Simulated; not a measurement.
# Mn2ZnWS4, a composed functional +U: a self-consistent calculation at fixed positions

Program: an electronic-structure code (development build), plane waves with its own PAW datasets. The cell is a known structure type with other elements put in, at an estimated volume. It was generated, and needn't be a real material.

## Input

Lengths are in Å, energies in eV and positions fractional. Keys for the starting density, mixing and convergence are left out.

```yaml
crystal:
  lattice:
    - [0.0, 5.3517307, 0.0]
    - [5.3517307, 0.0, 0.0]
    - [2.67586485, 2.67586485, -5.34247278]
  atoms:
    - { symbol: Mn, position: [0.0, 0.0, 0.0] }
    - { symbol: Mn, position: [0.75, 0.25, 0.5] }
    - { symbol: Zn, position: [0.25, 0.75, 0.5] }
    - { symbol: W, position: [0.5, 0.5, 0.0] }
    - { symbol: S, position: [0.37161, 0.88441, 0.74358] }
    - { symbol: S, position: [0.11559, 0.11519, 0.25642] }
    - { symbol: S, position: [0.88481, 0.37201, 0.74358] }
    - { symbol: S, position: [0.62799, 0.62839, 0.25642] }
kpoints:
  mp_grid: { grid: [4, 4, 4], shift: [0.0, 0.0, 0.5] }
magnetization:
  spin_polarized: false
scf:
  occupations: { method: gaussian, width: 0.0146 }
  lower_state_search: "off"
hamiltonian:
  pseudopotentials: { kind: paw }
  xc: { exchange: { rpw86: 0.18, slater: 0.82 }, correlation: lda }
  hubbard:
    projectors: all-electron-ortho-atomic
    sites:
      - { species: Mn, l: d, u_eff: 1.99 }
      - { species: W, l: d, u_eff: 3.21 }
basis:
  ecutwfc: 420
```

## Result

- Free energy: -24712.9207 eV per cell, -3089.1151 eV per atom (its zero depends on the PAW datasets)
- Energy extrapolated to zero smearing: -24712.9203 eV per cell
- Valence electrons: 80
- k-points at the start of the run: 12
- Spin: not polarised

Electrons near each atom are the smooth valence density's integral over a sphere (radii in Å: Mn 1.40, Zn 1.40, W 1.40, S 1.32). The spheres may overlap, only waves up to 11 Å⁻¹ are summed, and the values aren't ionic charges.

| Atom | Electrons |
|---|---|
| Mn 1 | 14.69 |
| Mn 2 | 14.66 |
| Zn 3 | 11.63 |
| W 4 | 12.50 |
| S 5 | 5.57 |
| S 6 | 5.57 |
| S 7 | 5.57 |
| S 8 | 5.57 |

Eigenvalues of the Hubbard occupation matrices (for one spin):

- Mn 1 3d: 0.33 0.44 0.44 0.88 0.91
- Mn 2 3d: 0.35 0.35 0.48 0.88 0.93
- W 4 5d: 0.33 0.38 0.38 0.69 0.76

Long-wave Fourier components of the smooth valence density, as its integral over the cell times exp(-iG·r), in electrons:

| h k l | d, Å | Re | Im |
|---|---|---|---|
| 0 0 1 | 5.343 | -0.04 | 0.00 |
| 0 1 1 | 4.785 | 2.67 | 2.59 |
| 1 0 1 | 4.785 | 2.67 | -2.59 |
| 0 1 0 | 4.785 | 2.67 | -2.59 |
| 1 0 0 | 4.785 | 2.67 | 2.59 |
| 1 -1 0 | 3.784 | -0.26 | 0.00 |
| 1 1 1 | 3.784 | -0.26 | 0.00 |
| 1 1 2 | 3.088 | 37.2 | 11.0 |
| 1 -1 1 | 3.088 | 37.2 | -11.0 |
| 1 -1 -1 | 3.088 | 37.2 | 11.0 |
| 1 1 0 | 3.088 | 37.2 | -11.0 |
| 0 1 2 | 2.965 | 2.80 | -2.00 |
| 0 1 -1 | 2.965 | 2.80 | 2.00 |
| 1 0 2 | 2.965 | 2.80 | 2.00 |

This state isn't known to be the ground state.
